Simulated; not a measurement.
# Gd2Pb6, r2SCAN: a self-consistent calculation at fixed positions

Program: an electronic-structure code (development build), plane waves with its own PAW datasets. The cell is strained, with displaced atoms. It was generated, and needn't be a real material.

## Input

Lengths are in Å, energies in eV and positions fractional. Keys for the starting density, mixing and convergence are left out.

```yaml
crystal:
  lattice:
    - [9.65734, -0.077795, -0.100691]
    - [-0.038897, 4.848032, -0.011587]
    - [-0.050346, -0.011587, 4.815929]
  atoms:
    - { symbol: Gd, position: [0.00689, 0.961576, 0.995613] }
    - { symbol: Gd, position: [0.501148, 0.970349, 0.955301] }
    - { symbol: Pb, position: [0.004667, 0.522755, 0.512627] }
    - { symbol: Pb, position: [0.49543, 0.52105, 0.488112] }
    - { symbol: Pb, position: [0.277814, 0.972736, 0.512533] }
    - { symbol: Pb, position: [0.774085, 0.99932, 0.485543] }
    - { symbol: Pb, position: [0.266449, 0.50577, 0.991988] }
    - { symbol: Pb, position: [0.741266, 0.528313, 0.016191] }
kpoints:
  mp_grid: { grid: [2, 4, 4], shift: [0.5, 0.0, 0.0] }
magnetization:
  spin_polarized: false
scf:
  occupations: { method: fermi_dirac }
  lower_state_search: standard
hamiltonian:
  pseudopotentials: { kind: paw }
  xc: r2scan
basis:
  ecutwfc: 500
```

## Result

- Free energy: -90204.8603 eV per cell, -11275.6075 eV per atom (its zero depends on the PAW datasets)
- Energy extrapolated to zero smearing: -90204.7733 eV per cell
- Valence electrons: 120
- k-points at the start of the run: 16
- Spin: not polarised

Electrons near each atom are the smooth valence density's integral over a sphere (radii in Å: Gd 1.40, Pb 1.40). The spheres may overlap, only waves up to 11 Å⁻¹ are summed, and the values aren't ionic charges.

| Atom | Electrons |
|---|---|
| Gd 1 | 15.84 |
| Gd 2 | 15.90 |
| Pb 3 | 12.08 |
| Pb 4 | 12.13 |
| Pb 5 | 12.13 |
| Pb 6 | 12.08 |
| Pb 7 | 12.10 |
| Pb 8 | 12.08 |

Long-wave Fourier components of the smooth valence density, as the integral over the cell of the density times exp(-iG·r), in electrons:

| h k l | d, Å | Re | Im |
|---|---|---|---|
| 1 0 0 | 9.655 | -2.37 | -1.26 |
| 0 1 0 | 4.848 | 6.44 | 13.1 |
| 2 0 0 | 4.827 | 8.20 | 6.45 |
| 0 0 1 | 4.815 | 6.37 | 3.70 |
| 1 -1 0 | 4.361 | 0.77 | 0.00 |
| 1 0 -1 | 4.345 | -4.05 | 2.17 |
| 1 1 0 | 4.304 | 1.61 | 0.79 |
| 1 0 1 | 4.273 | 2.32 | -2.05 |
| 2 -1 0 | 3.449 | 6.56 | -0.64 |
| 2 0 -1 | 3.445 | 5.16 | -9.92 |
| 0 1 -1 | 3.425 | 6.03 | -0.86 |
| 0 1 1 | 3.408 | 4.65 | 6.67 |
| 2 1 0 | 3.393 | 6.25 | 7.57 |
| 2 0 1 | 3.374 | 5.00 | -1.53 |

This state isn't known to be the ground state. Spin polarisation was switched off, and a magnetic state may lie much lower.
